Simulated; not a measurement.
# Ge2Cl6Rb2, a composed functional: a self-consistent calculation at fixed positions

Program: an electronic-structure code (development build), plane waves with its own PAW datasets. The cell is disordered. It was generated, and needn't be a real material.

## Input

Lengths are in Å, energies in eV and positions fractional. Keys for the starting density, mixing and convergence are left out.

```yaml
crystal:
  lattice:
    - [6.356644, 0.869452, 0.893169]
    - [1.582763, 6.857644, -1.71043]
    - [-0.738178, 0.010003, 8.217265]
  atoms:
    - { symbol: Ge, position: [0.12206, 0.405378, 0.480914] }
    - { symbol: Ge, position: [0.836333, 0.365604, 0.200766] }
    - { symbol: Cl, position: [0.929342, 0.989029, 0.935439] }
    - { symbol: Cl, position: [0.2194, 0.492112, 0.160848] }
    - { symbol: Cl, position: [0.795918, 0.789694, 0.318726] }
    - { symbol: Cl, position: [0.309738, 0.0932, 0.963864] }
    - { symbol: Cl, position: [0.5413, 0.156086, 0.27567] }
    - { symbol: Cl, position: [0.775166, 0.770026, 0.672986] }
    - { symbol: Rb, position: [0.565482, 0.389592, 0.764552] }
    - { symbol: Rb, position: [0.248267, 0.884541, 0.526] }
kpoints:
  mp_grid: { grid: [3, 3, 3], shift: [0.0, 0.0, 0.0] }
magnetization:
  spin_polarized: false
scf:
  occupations: { method: gaussian, width: 0.1863 }
  lower_state_search: "off"
hamiltonian:
  pseudopotentials: { kind: paw }
  xc: { exchange: r2scan, correlation: pbesol }
basis:
  ecutwfc: 500
```

## Result

- Free energy: -21709.4479 eV per cell, -2170.9448 eV per atom (its zero depends on the PAW datasets)
- Energy extrapolated to zero smearing: -21709.3741 eV per cell
- Valence electrons: 88
- k-points at the start of the run: 14
- Spin: not polarised

Electrons near each atom are the smooth valence density's integral over a sphere (radii in Å: Ge 1.40, Cl 1.28, Rb 1.40). The spheres may overlap, only waves up to 11 Å⁻¹ are summed, and the values aren't ionic charges.

| Atom | Electrons |
|---|---|
| Ge 1 | 12.31 |
| Ge 2 | 12.21 |
| Cl 3 | 6.07 |
| Cl 4 | 6.12 |
| Cl 5 | 6.13 |
| Cl 6 | 6.09 |
| Cl 7 | 6.12 |
| Cl 8 | 6.13 |
| Rb 9 | 7.44 |
| Rb 10 | 7.44 |

Long-wave Fourier components of the smooth valence density, as its integral over the cell times exp(-iG·r), in electrons:

| h k l | d, Å | Re | Im |
|---|---|---|---|
| 0 0 1 | 7.903 | -6.85 | -13.0 |
| 0 1 0 | 6.606 | -7.90 | -12.4 |
| 1 0 0 | 6.101 | 10.1 | 2.15 |
| 0 1 -1 | 5.968 | 18.2 | -17.4 |
| 1 1 0 | 5.483 | -11.0 | 2.74 |
| 1 0 1 | 5.191 | -0.09 | -0.56 |
| 1 1 -1 | 4.756 | 13.7 | -9.13 |
| 1 0 -1 | 4.534 | -8.23 | 13.9 |
| 0 1 1 | 4.482 | -2.43 | 1.51 |
| 1 1 1 | 4.290 | 11.1 | 6.16 |
| 0 0 2 | 3.951 | -3.23 | -1.89 |
| 0 1 -2 | 3.914 | 9.19 | -7.09 |
| 1 -1 1 | 3.902 | 9.88 | 10.8 |
| 1 -1 0 | 3.884 | -3.40 | -2.12 |

This state isn't known to be the ground state.
